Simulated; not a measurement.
# Dy3CeRe2B4, a composed functional: a self-consistent calculation at fixed positions

Program: an electronic-structure code (development build), plane waves with its own PAW datasets. The cell is a crystal's, with a point defect. It was generated, and needn't be a real material.

## Input

Lengths are in Å, energies in eV and positions fractional. Keys for the starting density, mixing and convergence are left out.

```yaml
crystal:
  lattice:
    - [6.681571, 0.058785, 0.030202]
    - [0.058785, 6.66957, -0.105722]
    - [0.01633, -0.057163, 3.586674]
  atoms:
    - { symbol: Dy, position: [0.153775, 0.680582, 0.478675] }
    - { symbol: Ce, position: [0.329742, 0.182721, 0.519398] }
    - { symbol: Dy, position: [0.840764, 0.374155, 0.504361] }
    - { symbol: Dy, position: [0.719005, 0.816599, 0.501085] }
    - { symbol: Re, position: [0.96773, 0.00816, 0.923887] }
    - { symbol: Re, position: [0.501473, 0.460136, 0.033077] }
    - { symbol: B, position: [0.376396, 0.887751, 0.03931] }
    - { symbol: B, position: [0.099787, 0.395395, 0.984269] }
    - { symbol: B, position: [0.574164, 0.070781, 0.977262] }
    - { symbol: B, position: [0.86909, 0.615625, 0.041736] }
kpoints:
  mp_grid: { grid: [3, 3, 5], shift: [0.0, 0.0, 0.5] }
magnetization:
  spin_polarized: false
scf:
  occupations: { method: gaussian, width: 0.2006 }
  lower_state_search: "off"
hamiltonian:
  pseudopotentials: { kind: paw }
  xc: { exchange: b88, correlation: none }
basis:
  ecutwfc: 420
```

## Result

- Free energy: -60262.4842 eV per cell, -6026.2484 eV per atom (its zero depends on the PAW datasets)
- Energy extrapolated to zero smearing: -60261.9592 eV per cell
- Valence electrons: 114
- k-points at the start of the run: 23
- Spin: not polarised

Electrons near each atom are the smooth valence density's integral over a sphere (radii in Å: Dy 1.40, Ce 1.40, Re 1.40, B 1.15). The spheres may overlap, only waves up to 11 Å⁻¹ are summed, and the values aren't ionic charges.

| Atom | Electrons |
|---|---|
| Dy 1 | 18.13 |
| Ce 2 | 9.66 |
| Dy 3 | 18.29 |
| Dy 4 | 18.31 |
| Re 5 | 13.54 |
| Re 6 | 13.52 |
| B 7 | 2.70 |
| B 8 | 2.75 |
| B 9 | 2.81 |
| B 10 | 2.92 |

Long-wave Fourier components of the smooth valence density, as its integral over the cell times exp(-iG·r), in electrons:

| h k l | d, Å | Re | Im |
|---|---|---|---|
| 1 0 0 | 6.681 | 11.1 | 11.9 |
| 0 1 0 | 6.666 | -8.18 | 7.75 |
| 1 1 0 | 4.761 | 4.67 | 6.23 |
| 1 -1 0 | 4.677 | 3.53 | -3.38 |
| 0 0 1 | 3.585 | -23.3 | 1.31 |
| 2 0 0 | 3.340 | -7.00 | 3.04 |
| 0 2 0 | 3.333 | -2.55 | 13.1 |
| 0 1 -1 | 3.200 | 4.18 | -18.9 |
| 1 0 1 | 3.172 | -12.8 | -2.88 |
| 1 0 -1 | 3.147 | -8.61 | -11.9 |
| 0 1 1 | 3.116 | 9.79 | -5.48 |
| 2 1 0 | 3.008 | 23.7 | -12.0 |
| 1 2 0 | 3.004 | -28.7 | -0.62 |
| 2 -1 0 | 2.965 | -23.5 | 11.8 |

This state isn't known to be the ground state.
